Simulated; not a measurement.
# SiK2F6, a composed functional: a self-consistent calculation at fixed positions

Program: an electronic-structure code (development build), plane waves with its own PAW datasets. The cell is a known structure type with other elements put in, at an estimated volume. It was generated, and needn't be a real material.

## Input

Lengths are in Å, energies in eV and positions fractional. Keys for the starting density, mixing and convergence are left out.

```yaml
crystal:
  lattice:
    - [0.0, 4.353564, 4.353564]
    - [4.353564, 0.0, 4.353564]
    - [4.353564, 4.353564, 0.0]
  atoms:
    - { symbol: Si, position: [0.0, 0.0, 0.0] }
    - { symbol: K, position: [0.25, 0.25, 0.25] }
    - { symbol: K, position: [0.75, 0.75, 0.75] }
    - { symbol: F, position: [0.79, 0.21, 0.21] }
    - { symbol: F, position: [0.21, 0.79, 0.21] }
    - { symbol: F, position: [0.21, 0.79, 0.79] }
    - { symbol: F, position: [0.79, 0.21, 0.79] }
    - { symbol: F, position: [0.21, 0.21, 0.79] }
    - { symbol: F, position: [0.79, 0.79, 0.21] }
kpoints:
  mp_grid: { grid: [2, 2, 2], shift: [0, 0, 0] }
magnetization:
  spin_polarized: false
scf:
  occupations: { method: fermi_dirac, width: 0.0929 }
hamiltonian:
  pseudopotentials: { kind: paw }
  xc: { preset: r2scan0, exx: 0.269 }
total_charge: -1
basis:
  ecutwfc: 500
```

## Result

The hybrid ran on the mesh above. Its free energy and density were then corrected to a 4×4×4 mesh, by adding the change that an r2SCAN run showed between the two meshes.

- Free energy: -8584.2566 eV per cell, -953.8063 eV per atom (its zero depends on the PAW datasets)
- Valence electrons: 65
- k-points at the start of the run: 3
- Spin: not polarised

Electrons near each atom are the smooth valence density's integral over a sphere (radii in Å: Si 1.40, K 1.40, F 0.96). The spheres may overlap, only waves up to 11 Å⁻¹ are summed, and the values aren't ionic charges.

| Atom | Electrons |
|---|---|
| Si 1 | 5.30 |
| K 2 | 7.80 |
| K 3 | 7.80 |
| F 4 | 6.78 |
| F 5 | 6.78 |
| F 6 | 6.78 |
| F 7 | 6.78 |
| F 8 | 6.78 |
| F 9 | 6.78 |

Long-wave Fourier components of the smooth valence density, as its integral over the cell times exp(-iG·r), in electrons:

| h k l | d, Å | Re | Im |
|---|---|---|---|
| 0 0 1 | 5.027 | 11.8 | 0.00 |
| 0 1 0 | 5.027 | 11.8 | 0.00 |
| 1 0 0 | 5.027 | 11.8 | 0.00 |
| 1 1 1 | 5.027 | 11.8 | 0.00 |
| 0 1 1 | 4.354 | 3.13 | 0.00 |
| 1 0 1 | 4.354 | 3.13 | 0.00 |
| 1 1 0 | 4.354 | 3.13 | 0.00 |
| 0 1 -1 | 3.078 | 2.73 | 0.00 |
| 1 0 -1 | 3.078 | 2.73 | 0.00 |
| 1 1 2 | 3.078 | 2.73 | 0.00 |
| 1 2 1 | 3.078 | 2.73 | 0.00 |
| 1 -1 0 | 3.078 | 2.73 | 0.00 |
| 2 1 1 | 3.078 | 2.73 | 0.00 |
| 0 1 2 | 2.625 | -1.43 | 0.00 |

This state isn't known to be the ground state.
